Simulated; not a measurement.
# Be8Se8, a composed functional: a self-consistent calculation at fixed positions

Program: an electronic-structure code (development build), plane waves with its own PAW datasets. The cell is a known structure type with other elements put in, at an estimated volume. It was generated, and needn't be a real material.

## Input

Lengths are in Å, energies in eV and positions fractional. Keys for the starting density, mixing and convergence are left out.

```yaml
crystal:
  lattice:
    - [6.119434, 0.0, 0.0]
    - [0.0, 12.148991, 0.0]
    - [-0.511333, 0.0, 4.128739]
  atoms:
    - { symbol: Be, position: [0.6635, 0.145, 0.8487] }
    - { symbol: Be, position: [0.3365, 0.645, 0.6513] }
    - { symbol: Be, position: [0.3365, 0.855, 0.1513] }
    - { symbol: Be, position: [0.6635, 0.355, 0.3487] }
    - { symbol: Se, position: [0.40806, 0.14293, 0.06757] }
    - { symbol: Se, position: [0.59194, 0.64293, 0.43243] }
    - { symbol: Se, position: [0.59194, 0.85707, 0.93243] }
    - { symbol: Se, position: [0.40806, 0.35707, 0.56757] }
    - { symbol: Se, position: [0.20335, 0.05135, 0.7977] }
    - { symbol: Se, position: [0.79665, 0.55135, 0.7023] }
    - { symbol: Se, position: [0.79665, 0.94865, 0.2023] }
    - { symbol: Se, position: [0.20335, 0.44865, 0.2977] }
    - { symbol: Be, position: [0.0549, 0.15, 0.4876] }
    - { symbol: Be, position: [0.9451, 0.65, 0.0124] }
    - { symbol: Be, position: [0.9451, 0.85, 0.5124] }
    - { symbol: Be, position: [0.0549, 0.35, 0.9876] }
kpoints:
  mp_grid: { grid: [3, 2, 4], shift: [0.0, 0.0, 0.5] }
magnetization:
  spin_polarized: false
scf:
  occupations: { method: fermi_dirac }
  lower_state_search: "off"
hamiltonian:
  pseudopotentials: { kind: paw }
  xc: { exchange: r2scan, correlation: pbe }
basis:
  ecutwfc: 500
```

## Result

- Free energy: -44544.0432 eV per cell, -2784.0027 eV per atom (its zero depends on the PAW datasets)
- Energy extrapolated to zero smearing: -44543.9466 eV per cell
- Valence electrons: 144
- k-points at the start of the run: 12
- Spin: not polarised

Electrons near each atom are the smooth valence density's integral over a sphere (radii in Å: Be 1.31, Se 1.40). The spheres may overlap, only waves up to 11 Å⁻¹ are summed, and the values aren't ionic charges.

| Atom | Electrons |
|---|---|
| Be 1 | 1.79 |
| Be 2 | 1.79 |
| Be 3 | 1.79 |
| Be 4 | 1.79 |
| Se 5 | 15.91 |
| Se 6 | 15.91 |
| Se 7 | 15.91 |
| Se 8 | 15.91 |
| Se 9 | 15.91 |
| Se 10 | 15.91 |
| Se 11 | 15.91 |
| Se 12 | 15.91 |
| Be 13 | 1.81 |
| Be 14 | 1.81 |
| Be 15 | 1.81 |
| Be 16 | 1.81 |

Long-wave Fourier components of the smooth valence density, as its integral over the cell times exp(-iG·r), in electrons:

| h k l | d, Å | Re | Im |
|---|---|---|---|
| 0 2 0 | 6.074 | 29.8 | 0.00 |
| 1 0 0 | 6.073 | -29.1 | 0.00 |
| 1 1 0 | 5.432 | -38.7 | 0.00 |
| 1 -1 0 | 5.432 | 38.7 | 0.00 |
| 1 2 0 | 4.295 | 21.0 | 0.00 |
| 1 -2 0 | 4.295 | 21.0 | 0.00 |
| 0 1 1 | 3.909 | 41.6 | 0.00 |
| 0 1 -1 | 3.909 | 41.6 | 0.00 |
| 1 1 -1 | 3.476 | -54.2 | 0.00 |
| 1 -1 -1 | 3.476 | -54.2 | 0.00 |
| 0 2 1 | 3.415 | 10.2 | 0.00 |
| 0 2 -1 | 3.415 | -10.2 | 0.00 |
| 1 3 0 | 3.369 | -47.4 | 0.00 |
| 1 -3 0 | 3.369 | 47.4 | 0.00 |

This state isn't known to be the ground state.
